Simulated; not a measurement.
# Rb4Se6, a composed functional: a self-consistent calculation at fixed positions

Program: an electronic-structure code (development build), plane waves with its own PAW datasets. The cell is strained, with displaced atoms. It was generated, and needn't be a real material. It carries a charge of -1 e.

## Input

Lengths are in Å, energies in eV and positions fractional. Keys for the starting density, mixing and convergence are left out.

```yaml
crystal:
  lattice:
    - [3.927606, 5.401911, -0.065789]
    - [4.0497, -5.490248, 0.08607]
    - [-0.020593, 0.111566, -7.946668]
  atoms:
    - { symbol: Rb, position: [0.092888, 0.88609, 0.057959] }
    - { symbol: Rb, position: [0.895624, 0.097494, 0.532251] }
    - { symbol: Se, position: [0.803489, 0.213372, 0.001556] }
    - { symbol: Se, position: [0.202302, 0.789209, 0.491634] }
    - { symbol: Se, position: [0.072524, 0.407846, 0.173082] }
    - { symbol: Se, position: [0.917251, 0.593807, 0.66226] }
    - { symbol: Se, position: [0.597475, 0.941136, 0.170976] }
    - { symbol: Se, position: [0.391736, 0.068991, 0.67176] }
    - { symbol: Rb, position: [0.582656, 0.425576, 0.327374] }
    - { symbol: Rb, position: [0.414639, 0.587385, 0.817742] }
kpoints:
  mp_grid: { grid: [3, 3, 3], shift: [0.0, 0.0, 0.5] }
magnetization:
  spin_polarized: false
scf:
  occupations: { method: fermi_dirac, width: 0.0736 }
  lower_state_search: "off"
hamiltonian:
  pseudopotentials: { kind: paw }
  xc: { exchange: rpw86, correlation: lda }
total_charge: -1
basis:
  ecutwfc: 420
```

## Result

- Free energy: -46632.5658 eV per cell, -4663.2566 eV per atom (its zero depends on the PAW datasets)
- Energy extrapolated to zero smearing: -46632.5296 eV per cell
- Valence electrons: 133
- k-points at the start of the run: 14
- Spin: not polarised

Electrons near each atom are the smooth valence density's integral over a sphere (radii in Å: Rb 1.40, Se 1.40). The spheres may overlap, only waves up to 11 Å⁻¹ are summed, and the values aren't ionic charges.

| Atom | Electrons |
|---|---|
| Rb 1 | 7.48 |
| Rb 2 | 7.48 |
| Se 3 | 15.11 |
| Se 4 | 15.06 |
| Se 5 | 15.12 |
| Se 6 | 15.08 |
| Se 7 | 15.09 |
| Se 8 | 15.07 |
| Rb 9 | 7.47 |
| Rb 10 | 7.46 |

Long-wave Fourier components of the smooth valence density, as the integral over the cell of the density times exp(-iG·r), in electrons:

| h k l | d, Å | Re | Im |
|---|---|---|---|
| 0 0 1 | 7.944 | -1.59 | -2.38 |
| 0 1 0 | 6.503 | 8.20 | 0.32 |
| 1 0 0 | 6.367 | 10.9 | 0.20 |
| 1 -1 0 | 5.444 | -40.8 | -0.94 |
| 0 1 -1 | 5.083 | 6.97 | -18.0 |
| 1 0 1 | 4.999 | 6.56 | 15.8 |
| 0 1 1 | 4.982 | -6.00 | -19.2 |
| 1 0 -1 | 4.938 | -6.53 | 18.8 |
| 1 -1 1 | 4.550 | 26.6 | 32.5 |
| 1 -1 -1 | 4.433 | -29.1 | 27.5 |
| 1 1 0 | 3.988 | -2.89 | -0.80 |
| 0 0 2 | 3.972 | 0.54 | -39.2 |
| 1 1 -1 | 3.571 | -3.11 | 1.30 |
| 1 1 1 | 3.557 | 3.32 | -0.80 |

This state isn't known to be the ground state.
